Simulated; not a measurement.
# Ag2S6Ta2, r2SCAN: a self-consistent calculation at fixed positions

Program: an electronic-structure code (development build), plane waves with its own PAW datasets. The cell matches entry 1509527 of the Crystallography Open Database, at 1.019 times its volume per atom.

## Input

Lengths are in Å, energies in eV and positions fractional. Keys for the starting density, mixing and convergence are left out.

```yaml
crystal:
  lattice:
    - [3.396978, 0.0, 0.0]
    - [1.698489, -7.075135, 0.0]
    - [0.0, 0.0, -7.797904]
  atoms:
    - { symbol: Ag, position: [0.998, 0.004, 0.75] }
    - { symbol: Ag, position: [0.002, 0.996, 0.25] }
    - { symbol: S, position: [0.893, 0.214, 0.015] }
    - { symbol: S, position: [0.107, 0.786, 0.515] }
    - { symbol: S, position: [0.675, 0.65, 0.836] }
    - { symbol: S, position: [0.325, 0.35, 0.336] }
    - { symbol: Ta, position: [0.2621, 0.4758, 0.012] }
    - { symbol: Ta, position: [0.7379, 0.5242, 0.512] }
    - { symbol: S, position: [0.668, 0.664, 0.186] }
    - { symbol: S, position: [0.332, 0.336, 0.686] }
kpoints:
  mp_grid: { grid: [5, 3, 3], shift: [0.0, 0.5, 0.5] }
magnetization:
  spin_polarized: false
scf:
  occupations: { method: fermi_dirac }
  lower_state_search: "off"
hamiltonian:
  pseudopotentials: { kind: paw }
  xc: r2scan
basis:
  ecutwfc: 500
```

## Result

- Free energy: -40539.2779 eV per cell, -4053.9278 eV per atom (its zero depends on the PAW datasets)
- Energy extrapolated to zero smearing: -40539.2722 eV per cell
- Valence electrons: 100
- k-points at the start of the run: 16
- Spin: not polarised

Electrons near each atom are the smooth valence density's integral over a sphere (radii in Å: Ag 1.40, S 1.32, Ta 1.40). The spheres may overlap, only waves up to 11 Å⁻¹ are summed, and the values aren't ionic charges.

| Atom | Electrons |
|---|---|
| Ag 1 | 18.00 |
| Ag 2 | 18.00 |
| S 3 | 5.53 |
| S 4 | 5.53 |
| S 5 | 5.46 |
| S 6 | 5.46 |
| Ta 7 | 11.15 |
| Ta 8 | 11.15 |
| S 9 | 5.42 |
| S 10 | 5.42 |

Long-wave Fourier components of the smooth valence density, as its integral over the cell times exp(-iG·r), in electrons:

| h k l | d, Å | Re | Im |
|---|---|---|---|
| 0 1 0 | 7.075 | 3.73 | 0.00 |
| 0 1 1 | 5.240 | 0.62 | -5.04 |
| 0 1 -1 | 5.240 | -0.62 | -5.04 |
| 0 0 2 | 3.899 | -14.3 | -2.68 |
| 0 2 0 | 3.538 | 31.5 | 0.00 |
| 0 1 2 | 3.415 | -36.5 | 0.97 |
| 0 1 -2 | 3.415 | -36.5 | -0.97 |
| 1 0 0 | 3.303 | 24.9 | 0.00 |
| 1 1 0 | 3.303 | 24.9 | 0.00 |
| 0 2 1 | 3.222 | 1.41 | -3.22 |
| 0 2 -1 | 3.222 | -1.41 | -3.22 |
| 1 0 1 | 3.042 | -0.80 | -5.43 |
| 1 0 -1 | 3.042 | 0.80 | -5.43 |
| 1 1 1 | 3.042 | 0.80 | 5.44 |

This state isn't known to be the ground state.
